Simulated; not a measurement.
# SbPV2Ag2, r2SCAN: a self-consistent calculation at fixed positions

Program: an electronic-structure code (development build), plane waves with its own PAW datasets. The cell is a crystal's, with a point defect. It was generated, and needn't be a real material.

## Input

Lengths are in Å, energies in eV and positions fractional. Keys for the starting density, mixing and convergence are left out.

```yaml
crystal:
  lattice:
    - [2.147976, 3.627924, -0.026288]
    - [-2.051704, 3.572341, -0.034037]
    - [0.013498, -0.060671, 7.259884]
  atoms:
    - { symbol: Sb, position: [0.274466, 0.317039, 0.249004] }
    - { symbol: P, position: [0.668693, 0.652198, 0.757658] }
    - { symbol: V, position: [0.980838, 0.010294, 0.9862] }
    - { symbol: V, position: [0.941163, 0.022013, 0.486321] }
    - { symbol: Ag, position: [0.311304, 0.369111, 0.728052] }
    - { symbol: Ag, position: [0.645675, 0.677069, 0.233952] }
kpoints:
  mp_grid: { grid: [5, 5, 3], shift: [0.5, 0.0, 0.0] }
magnetization:
  spin_polarized: false
scf:
  occupations: { method: cold, width: 0.0731 }
  lower_state_search: "off"
hamiltonian:
  pseudopotentials: { kind: paw }
  xc: r2scan
total_charge: 2
basis:
  ecutwfc: 500
```

## Result

- Free energy: -28323.1578 eV per cell, -4720.5263 eV per atom (its zero depends on the PAW datasets)
- Energy extrapolated to zero smearing: -28323.1581 eV per cell
- Valence electrons: 82
- k-points at the start of the run: 38
- Spin: not polarised

Electrons near each atom are the smooth valence density's integral over a sphere (radii in Å: Sb 1.40, P 1.39, V 1.40, Ag 1.40). The spheres may overlap, only waves up to 11 Å⁻¹ are summed, and the values aren't ionic charges.

| Atom | Electrons |
|---|---|
| Sb 1 | 13.41 |
| P 2 | 4.38 |
| V 3 | 11.42 |
| V 4 | 11.44 |
| Ag 5 | 18.19 |
| Ag 6 | 18.51 |

Long-wave Fourier components of the smooth valence density, as its integral over the cell times exp(-iG·r), in electrons:

| h k l | d, Å | Re | Im |
|---|---|---|---|
| 0 0 1 | 7.259 | -0.37 | -9.33 |
| 1 0 0 | 3.669 | 1.09 | -5.38 |
| 0 0 2 | 3.630 | -21.9 | -3.39 |
| 1 1 0 | 3.599 | -3.64 | 6.06 |
| 0 1 0 | 3.585 | -3.10 | -6.83 |
| 1 0 -1 | 3.281 | -11.5 | -2.93 |
| 1 0 1 | 3.268 | 12.2 | 4.27 |
| 1 1 -1 | 3.246 | 17.0 | -11.8 |
| 0 1 -1 | 3.230 | -10.5 | 3.65 |
| 1 1 1 | 3.203 | -16.3 | 2.88 |
| 0 1 1 | 3.200 | 11.8 | 2.71 |
| 1 0 -2 | 2.587 | 28.1 | 6.55 |
| 1 1 -2 | 2.577 | 29.8 | -5.88 |
| 1 0 2 | 2.574 | 24.2 | 16.2 |

This state isn't known to be the ground state.
